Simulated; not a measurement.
# Ni2P2Tm, revPBE: a self-consistent calculation at fixed positions

Program: an electronic-structure code (development build), plane waves with its own PAW datasets. The cell matches entry 1538584 of the Crystallography Open Database, at 1.029 times its volume per atom.

## Input

Lengths are in Å, energies in eV and positions fractional. Keys for the starting density, mixing and convergence are left out.

```yaml
crystal:
  lattice:
    - [0.0, 3.859291, 0.0]
    - [3.859291, 0.0, 0.0]
    - [1.929646, 1.929646, -4.699189]
  atoms:
    - { symbol: Ni, position: [0.75, 0.25, 0.5] }
    - { symbol: Ni, position: [0.25, 0.75, 0.5] }
    - { symbol: P, position: [0.375, 0.375, 0.25] }
    - { symbol: P, position: [0.625, 0.625, 0.75] }
    - { symbol: Tm, position: [0.0, 0.0, 0.0] }
kpoints:
  mp_grid: { grid: [5, 5, 4], shift: [0.5, 0.5, 0.5] }
magnetization:
  spin_polarized: false
scf:
  occupations: { method: fermi_dirac, width: 0.0346 }
  lower_state_search: "off"
hamiltonian:
  pseudopotentials: { kind: paw }
  xc: revpbe
basis:
  ecutwfc: 420
```

## Result

- Free energy: -26126.9847 eV per cell, -5225.3969 eV per atom (its zero depends on the PAW datasets)
- Energy extrapolated to zero smearing: -26126.9503 eV per cell
- Valence electrons: 69
- k-points at the start of the run: 30
- Spin: not polarised

Electrons near each atom are the smooth valence density's integral over a sphere (radii in Å: Ni 1.38, P 1.39, Tm 1.40). The spheres may overlap, only waves up to 11 Å⁻¹ are summed, and the values aren't ionic charges.

| Atom | Electrons |
|---|---|
| Ni 1 | 18.23 |
| Ni 2 | 18.23 |
| P 3 | 5.02 |
| P 4 | 5.02 |
| Tm 5 | 21.05 |

Long-wave Fourier components of the smooth valence density, as its integral over the cell times exp(-iG·r), in electrons:

| h k l | d, Å | Re | Im |
|---|---|---|---|
| 0 0 1 | 4.699 | -12.6 | 0.00 |
| 0 1 0 | 3.570 | 13.9 | 0.00 |
| 0 1 1 | 3.570 | 13.9 | 0.00 |
| 1 0 0 | 3.570 | 13.9 | 0.00 |
| 1 0 1 | 3.570 | 13.9 | 0.00 |
| 1 1 1 | 2.729 | -8.34 | 0.00 |
| 1 -1 0 | 2.729 | -8.34 | 0.00 |
| 0 1 2 | 2.432 | 15.1 | 0.00 |
| 0 1 -1 | 2.432 | 15.1 | 0.00 |
| 1 0 2 | 2.432 | 15.1 | 0.00 |
| 1 0 -1 | 2.432 | 15.1 | 0.00 |
| 1 1 0 | 2.360 | 37.1 | 0.00 |
| 1 1 2 | 2.360 | 37.1 | 0.00 |
| 1 -1 1 | 2.360 | 37.1 | 0.00 |

This state isn't known to be the ground state.
